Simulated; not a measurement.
# Ni2La4As4, a composed functional: a self-consistent calculation at fixed positions

Program: an electronic-structure code (development build), plane waves with its own PAW datasets. The cell is a known structure type with other elements put in, at an estimated volume. It was generated, and needn't be a real material.

## Input

Lengths are in Å, energies in eV and positions fractional. Keys for the starting density, mixing and convergence are left out.

```yaml
crystal:
  lattice:
    - [3.367166, 0.0, 0.0]
    - [1.683583, -6.053734, 0.0]
    - [0.0, 0.0, -9.886572]
  atoms:
    - { symbol: Ni, position: [0.1219, 0.7562, 0.0] }
    - { symbol: Ni, position: [0.8781, 0.2438, 0.5] }
    - { symbol: La, position: [0.3944, 0.2112, 0.1526] }
    - { symbol: La, position: [0.6056, 0.7888, 0.6526] }
    - { symbol: La, position: [0.1479, 0.7042, 0.3306] }
    - { symbol: La, position: [0.8521, 0.2958, 0.8306] }
    - { symbol: As, position: [0.4799, 0.0402, 0.4099] }
    - { symbol: As, position: [0.5201, 0.9598, 0.9099] }
    - { symbol: As, position: [0.2795, 0.441, 0.5922] }
    - { symbol: As, position: [0.7205, 0.559, 0.0922] }
kpoints:
  mp_grid: { grid: [4, 2, 1], shift: [0, 0, 0] }
magnetization:
  spin_polarized: false
scf:
  occupations: { method: fermi_dirac }
hamiltonian:
  pseudopotentials: { kind: paw }
  xc: { preset: r2scan0, exx: 0.206 }
basis:
  ecutwfc: 500
```

## Result

The hybrid ran on the mesh above. Its free energy and density were then corrected to a 6×3×2 mesh, by adding the change that an r2SCAN run showed between the two meshes.

- Free energy: -56205.4414 eV per cell, -5620.5441 eV per atom (its zero depends on the PAW datasets)
- Valence electrons: 140
- k-points at the start of the run: 6
- Spin: not polarised

Electrons near each atom are the smooth valence density's integral over a sphere (radii in Å: Ni 1.38, La 1.40, As 1.40). The spheres may overlap, only waves up to 11 Å⁻¹ are summed, and the values aren't ionic charges.

| Atom | Electrons |
|---|---|
| Ni 1 | 18.17 |
| Ni 2 | 18.17 |
| La 3 | 8.49 |
| La 4 | 8.49 |
| La 5 | 8.42 |
| La 6 | 8.42 |
| As 7 | 14.69 |
| As 8 | 14.69 |
| As 9 | 14.62 |
| As 10 | 14.62 |

Long-wave Fourier components of the smooth valence density, as its integral over the cell times exp(-iG·r), in electrons:

| h k l | d, Å | Re | Im |
|---|---|---|---|
| 0 1 0 | 6.054 | 1.60 | 0.00 |
| 0 1 1 | 5.163 | 2.31 | 30.4 |
| 0 1 -1 | 5.163 | -2.31 | 30.4 |
| 0 0 2 | 4.943 | 40.7 | -1.63 |
| 0 1 2 | 3.829 | 2.86 | 35.0 |
| 0 1 -2 | 3.829 | 2.86 | -35.0 |
| 1 0 0 | 3.244 | -6.38 | 0.00 |
| 1 1 0 | 3.244 | -6.38 | 0.00 |
| 1 0 1 | 3.082 | -0.20 | 0.15 |
| 1 0 -1 | 3.082 | 0.20 | 0.15 |
| 1 1 1 | 3.082 | 0.19 | -0.14 |
| 1 1 -1 | 3.082 | -0.19 | -0.14 |
| 0 2 0 | 3.027 | -8.49 | 0.00 |
| 0 1 3 | 2.894 | -0.15 | 38.9 |

This state isn't known to be the ground state.
